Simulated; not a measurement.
# MgCl2O2H4, a composed functional: a self-consistent calculation at fixed positions

Program: an electronic-structure code (development build), plane waves with its own PAW datasets. The cell is strained, with displaced atoms. It was generated, and needn't be a real material.

## Input

Lengths are in Å, energies in eV and positions fractional. Keys for the starting density, mixing and convergence are left out.

```yaml
crystal:
  lattice:
    - [3.688399, 4.234539, 0.012088]
    - [3.704098, -4.24814, 0.014109]
    - [0.529313, -0.000146, -3.595509]
  atoms:
    - { symbol: Mg, position: [0.015631, 0.009151, 0.002568] }
    - { symbol: Cl, position: [0.242958, 0.236741, 0.449291] }
    - { symbol: Cl, position: [0.765853, 0.757713, 0.570066] }
    - { symbol: O, position: [0.224094, 0.780066, 0.994119] }
    - { symbol: O, position: [0.77483, 0.230748, 0.003368] }
    - { symbol: H, position: [0.407664, 0.799045, 0.970914] }
    - { symbol: H, position: [0.193283, 0.591205, 0.017783] }
    - { symbol: H, position: [0.592955, 0.204406, 0.034477] }
    - { symbol: H, position: [0.803935, 0.417356, 0.966517] }
kpoints:
  mp_grid: { grid: [3, 3, 5], shift: [0.0, 0.5, 0.5] }
magnetization:
  spin_polarized: false
scf:
  occupations: { method: fermi_dirac, width: 0.0737 }
  lower_state_search: "off"
hamiltonian:
  pseudopotentials: { kind: paw }
  xc: { exchange: { slater: 0.88, b88: 0.12 }, correlation: pbe }
basis:
  ecutwfc: 420
```

## Result

- Free energy: -5126.1176 eV per cell, -569.5686 eV per atom (its zero depends on the PAW datasets)
- Energy extrapolated to zero smearing: -5126.1176 eV per cell
- Valence electrons: 40
- k-points at the start of the run: 23
- Spin: not polarised

Electrons near each atom are the smooth valence density's integral over a sphere (radii in Å: Mg 1.40, Cl 1.28, O 0.95, H 0.66). The spheres may overlap, only waves up to 11 Å⁻¹ are summed, and the values aren't ionic charges.

| Atom | Electrons |
|---|---|
| Mg 1 | 9.67 |
| Cl 2 | 6.20 |
| Cl 3 | 6.18 |
| O 4 | 5.92 |
| O 5 | 5.91 |
| H 6 | 0.90 |
| H 7 | 0.83 |
| H 8 | 0.93 |
| H 9 | 0.86 |

Long-wave Fourier components of the smooth valence density, as its integral over the cell times exp(-iG·r), in electrons:

| h k l | d, Å | Re | Im |
|---|---|---|---|
| 0 1 0 | 5.551 | 10.3 | -0.50 |
| 1 0 0 | 5.531 | 10.5 | -0.81 |
| 1 -1 0 | 4.241 | 5.99 | -1.21 |
| 1 1 0 | 3.659 | 9.46 | -1.43 |
| 0 0 1 | 3.597 | 11.3 | 0.49 |
| 0 1 1 | 3.179 | 4.44 | -0.42 |
| 1 0 1 | 3.176 | 5.08 | -0.48 |
| 0 1 -1 | 2.881 | 10.2 | -0.14 |
| 1 0 -1 | 2.877 | 9.66 | -0.53 |
| 0 2 0 | 2.776 | -7.88 | -0.46 |
| 1 1 1 | 2.769 | 21.3 | -1.74 |
| 2 0 0 | 2.765 | -7.89 | -1.09 |
| 1 -1 1 | 2.744 | -7.97 | -0.20 |
| 1 -1 -1 | 2.743 | -8.12 | -0.52 |

This state isn't known to be the ground state.
